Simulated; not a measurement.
# Ce2Si2O8, r2SCAN: a self-consistent calculation at fixed positions

Program: an electronic-structure code (development build), plane waves with its own PAW datasets. The cell is strained, with displaced atoms. It was generated, and needn't be a real material.

## Input

Lengths are in Å, energies in eV and positions fractional. Keys for the starting density, mixing and convergence are left out.

```yaml
crystal:
  lattice:
    - [-3.482262, 3.530033, 3.023977]
    - [3.679195, -3.635929, 3.364009]
    - [3.273398, 3.427066, -3.142883]
  atoms:
    - { symbol: Ce, position: [0.865265, 0.126346, 0.761266] }
    - { symbol: Ce, position: [0.152465, 0.885051, 0.243565] }
    - { symbol: Si, position: [0.368559, 0.619902, 0.728964] }
    - { symbol: Si, position: [0.640969, 0.364672, 0.250884] }
    - { symbol: O, position: [0.263823, 0.200559, 0.060117] }
    - { symbol: O, position: [0.187812, 0.623487, 0.933163] }
    - { symbol: O, position: [0.608551, 0.193114, 0.425671] }
    - { symbol: O, position: [0.207584, 0.27211, 0.560671] }
    - { symbol: O, position: [0.72955, 0.797911, 0.925351] }
    - { symbol: O, position: [0.783162, 0.712559, 0.411155] }
    - { symbol: O, position: [0.383599, 0.801164, 0.60363] }
    - { symbol: O, position: [0.803618, 0.383948, 0.057986] }
kpoints:
  mp_grid: { grid: [4, 4, 4], shift: [0.0, 0.5, 0.0] }
magnetization:
  spin_polarized: false
scf:
  occupations: { method: fermi_dirac }
  lower_state_search: standard
hamiltonian:
  pseudopotentials: { kind: paw }
  xc: r2scan
basis:
  ecutwfc: 500
```

## Result

- Free energy: -19023.3112 eV per cell, -1585.2759 eV per atom (its zero depends on the PAW datasets)
- Energy extrapolated to zero smearing: -19023.3109 eV per cell
- Valence electrons: 80
- k-points at the start of the run: 32
- Spin: not polarised

Electrons near each atom are the smooth valence density's integral over a sphere (radii in Å: Ce 1.40, Si 1.40, O 0.95). The spheres may overlap, only waves up to 11 Å⁻¹ are summed, and the values aren't ionic charges.

| Atom | Electrons |
|---|---|
| Ce 1 | 9.35 |
| Ce 2 | 9.41 |
| Si 3 | 6.92 |
| Si 4 | 6.23 |
| O 5 | 5.78 |
| O 6 | 5.82 |
| O 7 | 5.89 |
| O 8 | 5.79 |
| O 9 | 5.81 |
| O 10 | 5.75 |
| O 11 | 5.99 |
| O 12 | 5.89 |

Long-wave Fourier components of the smooth valence density, as its integral over the cell times exp(-iG·r), in electrons:

| h k l | d, Å | Re | Im |
|---|---|---|---|
| 1 -1 0 | 5.057 | -0.93 | -0.53 |
| 0 1 0 | 4.843 | 5.24 | -0.26 |
| 0 1 -1 | 4.771 | -4.64 | 0.44 |
| 0 0 1 | 4.769 | 1.72 | 0.73 |
| 1 0 0 | 4.626 | 3.63 | -0.51 |
| 1 0 -1 | 4.557 | 8.58 | 0.52 |
| 1 -1 1 | 3.473 | -22.0 | -1.05 |
| 1 -1 -1 | 3.467 | 20.4 | 0.82 |
| 1 1 -1 | 3.188 | 1.58 | -1.27 |
| 1 -2 0 | 2.927 | 5.74 | 0.82 |
| 1 -2 1 | 2.912 | 5.12 | 1.74 |
| 2 -1 0 | 2.784 | 4.87 | 0.59 |
| 0 2 -1 | 2.782 | 1.03 | 2.03 |
| 0 1 1 | 2.781 | -5.91 | 0.72 |

This state isn't known to be the ground state.
